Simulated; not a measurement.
# MnO3Y, r2SCAN: a self-consistent calculation at fixed positions

Program: an electronic-structure code (development build), plane waves with its own PAW datasets. The cell is a known structure type with other elements put in, at an estimated volume. It was generated, and needn't be a real material.

## Input

Lengths are in Å, energies in eV and positions fractional. Keys for the starting density, mixing and convergence are left out.

```yaml
crystal:
  lattice:
    - [4.01705885, 0.0, 0.0]
    - [0.0, 4.01705885, 0.0]
    - [0.0, 0.0, 4.01705885]
  atoms:
    - { symbol: Mn, position: [0.0, 0.0, 0.0], spin: 4.0 }
    - { symbol: O, position: [0.5, 0.0, 0.0] }
    - { symbol: O, position: [0.0, 0.5, 0.0] }
    - { symbol: O, position: [0.0, 0.0, 0.5] }
    - { symbol: "Y", position: [0.5, 0.5, 0.5] }
kpoints:
  mp_grid: { grid: [5, 5, 5], shift: [0.5, 0.5, 0.5] }
magnetization:
  spin_polarized: true
scf:
  occupations: { method: fermi_dirac, width: 0.0124 }
hamiltonian:
  pseudopotentials: { kind: paw }
  xc: r2scan
basis:
  ecutwfc: 500
```

## Result

- Free energy: -9474.7743 eV per cell, -1894.9549 eV per atom (its zero depends on the PAW datasets)
- Energy extrapolated to zero smearing: -9474.7736 eV per cell
- Valence electrons: 44
- k-points at the start of the run: 10
- Spin: collinear
- Total spin moment of the cell: about 4.0 μB

Electrons near each atom are the smooth valence density's integral over a sphere (radii in Å: Mn 1.40, O 0.95, Y 1.40). The spheres may overlap, only waves up to 11 Å⁻¹ are summed, and the values aren't ionic charges. The spin moments are the program's own, from other spheres that don't overlap.

| Atom | Electrons | Spin moment, μB |
|---|---|---|
| Mn 1 | 14.93 | 3.45 |
| O 2 | 5.67 | 0.02 |
| O 3 | 5.67 | 0.02 |
| O 4 | 5.67 | 0.02 |
| Y 5 | 8.41 | 0.01 |

Long-wave Fourier components of the smooth valence density, as the integral over the cell of the density times exp(-iG·r), in electrons:

| h k l | d, Å | Re | Im |
|---|---|---|---|
| 0 0 1 | 4.017 | 10.3 | 0.00 |
| 0 1 0 | 4.017 | 10.3 | 0.00 |
| 1 0 0 | 4.017 | 10.3 | 0.00 |
| 0 1 1 | 2.841 | 10.3 | 0.00 |
| 0 1 -1 | 2.841 | 10.3 | 0.00 |
| 1 0 1 | 2.841 | 10.3 | 0.00 |
| 1 0 -1 | 2.841 | 10.3 | 0.00 |
| 1 1 0 | 2.841 | 10.3 | 0.00 |
| 1 -1 0 | 2.841 | 10.3 | 0.00 |
| 1 1 1 | 2.319 | -6.02 | 0.00 |
| 1 1 -1 | 2.319 | -6.02 | 0.00 |
| 1 -1 1 | 2.319 | -6.02 | 0.00 |
| 1 -1 -1 | 2.319 | -6.02 | 0.00 |
| 0 0 2 | 2.009 | 19.5 | 0.00 |

This state isn't known to be the ground state.
